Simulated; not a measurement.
# PdO2Co, HSE06: a self-consistent calculation at fixed positions

Program: an electronic-structure code (development build), plane waves with its own PAW datasets. The cell is a known structure type with other elements put in, then strained and with its atoms displaced. It was generated, and needn't be a real material.

## Input

Lengths are in Å, energies in eV and positions fractional. Keys for the starting density, mixing and convergence are left out.

```yaml
crystal:
  lattice:
    - [2.864886, -0.000896, -0.010286]
    - [-1.433219, 2.479039, 0.006605]
    - [-0.016673, -1.649569, 4.8135]
  atoms:
    - { symbol: Pd, position: [0.975196, 0.976118, 0.006724], spin: 1.0 }
    - { symbol: O, position: [0.244303, 0.498424, 0.664446], spin: 0.0 }
    - { symbol: O, position: [0.822869, 0.548871, 0.313128], spin: 0.0 }
    - { symbol: Co, position: [0.49661, 0.988099, 0.499928], spin: 3.0 }
kpoints:
  mp_grid: { grid: [7, 8, 4], shift: [0, 0, 0] }
magnetization:
  spin_polarized: true
scf:
  occupations: { method: fermi_dirac, width: 0.0841 }
hamiltonian:
  pseudopotentials: { kind: paw }
  xc: hse06
basis:
  ecutwfc: 420
```

## Result

- Free energy: -13229.5145 eV per cell, -3307.3786 eV per atom (its zero depends on the PAW datasets)
- Energy extrapolated to zero smearing: -13229.5143 eV per cell
- Valence electrons: 47
- k-points at the start of the run: 114
- Spin: collinear
- Total spin moment of the cell: about -1.0 μB

Electrons near each atom are the smooth valence density's integral over a sphere (radii in Å: Pd 1.40, O 0.95, Co 1.39). The spheres may overlap, only waves up to 11 Å⁻¹ are summed, and the values aren't ionic charges. The spin moments are the program's own, from other spheres that don't overlap.

| Atom | Electrons | Spin moment, μB |
|---|---|---|
| Pd 1 | 17.42 | -0.71 |
| O 2 | 5.92 | -0.07 |
| O 3 | 5.89 | -0.09 |
| Co 4 | 18.80 | -0.03 |

Long-wave Fourier components of the smooth valence density, as its integral over the cell times exp(-iG·r), in electrons:

| h k l | d, Å | Re | Im |
|---|---|---|---|
| 0 0 1 | 4.814 | -4.60 | -0.97 |
| 1 -1 0 | 2.448 | -2.05 | 0.71 |
| 0 1 -1 | 2.442 | 0.62 | 0.54 |
| 1 0 0 | 2.442 | 0.19 | 0.86 |
| 0 0 2 | 2.407 | 16.1 | -1.42 |
| 1 0 -1 | 2.349 | 13.0 | 4.06 |
| 0 1 0 | 2.345 | 12.8 | 3.27 |
| 1 -1 1 | 2.342 | 13.8 | -0.95 |
| 1 -1 -1 | 2.051 | 23.5 | -0.91 |
| 0 1 -2 | 2.042 | 21.4 | 1.24 |
| 1 0 1 | 2.039 | 22.0 | 0.42 |
| 1 0 -2 | 1.887 | 0.95 | 0.22 |
| 0 1 1 | 1.882 | 1.02 | -0.23 |
| 1 -1 2 | 1.876 | 2.42 | 0.31 |

This state isn't known to be the ground state. A hybrid can settle in a wrong state on a partly filled d or f shell, so these values are doubtful.
